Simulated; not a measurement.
# Sm4Pd4Pb2, r2SCAN: a self-consistent calculation at fixed positions

Program: an electronic-structure code (development build), plane waves with its own PAW datasets. The cell is a known structure type with other elements put in, then strained and with its atoms displaced. It was generated, and needn't be a real material.

## Input

Lengths are in Å, energies in eV and positions fractional. Keys for the starting density, mixing and convergence are left out.

```yaml
crystal:
  lattice:
    - [7.966057, -0.021798, 0.027256]
    - [-0.021798, 7.923094, 0.004424]
    - [0.012971, 0.002105, 3.791424]
  atoms:
    - { symbol: Sm, position: [0.170558, 0.674604, 0.48162] }
    - { symbol: Sm, position: [0.321726, 0.171943, 0.498409] }
    - { symbol: Sm, position: [0.825295, 0.334255, 0.504914] }
    - { symbol: Sm, position: [0.666641, 0.827499, 0.513675] }
    - { symbol: Pd, position: [0.377386, 0.877454, 0.995892] }
    - { symbol: Pd, position: [0.123803, 0.367012, 0.993689] }
    - { symbol: Pd, position: [0.623732, 0.125865, 0.010393] }
    - { symbol: Pd, position: [0.875892, 0.624801, 0.996621] }
    - { symbol: Pb, position: [0.007753, 0.998807, 0.99251] }
    - { symbol: Pb, position: [0.498111, 0.499737, 0.994643] }
kpoints:
  mp_grid: { grid: [3, 3, 5], shift: [0.0, 0.0, 0.5] }
magnetization:
  spin_polarized: false
scf:
  occupations: { method: fermi_dirac }
  lower_state_search: standard
hamiltonian:
  pseudopotentials: { kind: paw }
  xc: r2scan
basis:
  ecutwfc: 500
```

## Result

- Free energy: -84805.5711 eV per cell, -8480.5571 eV per atom (its zero depends on the PAW datasets)
- Energy extrapolated to zero smearing: -84805.2196 eV per cell
- Valence electrons: 164
- k-points at the start of the run: 23
- Spin: not polarised

Electrons near each atom are the smooth valence density's integral over a sphere (radii in Å: Sm 1.40, Pd 1.40, Pb 1.40). The spheres may overlap, only waves up to 11 Å⁻¹ are summed, and the values aren't ionic charges.

| Atom | Electrons |
|---|---|
| Sm 1 | 13.70 |
| Sm 2 | 13.72 |
| Sm 3 | 13.71 |
| Sm 4 | 13.70 |
| Pd 5 | 17.39 |
| Pd 6 | 17.38 |
| Pd 7 | 17.36 |
| Pd 8 | 17.37 |
| Pb 9 | 12.09 |
| Pb 10 | 12.09 |

Long-wave Fourier components of the smooth valence density, as its integral over the cell times exp(-iG·r), in electrons:

| h k l | d, Å | Re | Im |
|---|---|---|---|
| 1 0 0 | 7.966 | -0.15 | -0.98 |
| 0 1 0 | 7.923 | 0.40 | -0.37 |
| 1 -1 0 | 5.633 | -19.6 | -1.32 |
| 1 1 0 | 5.602 | -20.9 | -2.36 |
| 2 0 0 | 3.983 | -4.23 | -1.93 |
| 0 2 0 | 3.962 | -5.66 | 0.69 |
| 0 0 1 | 3.791 | 31.3 | 0.95 |
| 2 -1 0 | 3.566 | 8.75 | -3.44 |
| 1 -2 0 | 3.555 | -8.14 | 1.37 |
| 2 1 0 | 3.551 | -8.11 | -0.57 |
| 1 2 0 | 3.539 | 6.33 | 0.54 |
| 1 0 1 | 3.433 | -1.12 | 0.02 |
| 0 1 1 | 3.421 | 0.51 | -0.84 |
| 0 1 -1 | 3.418 | 0.94 | -0.70 |

This state isn't known to be the ground state.
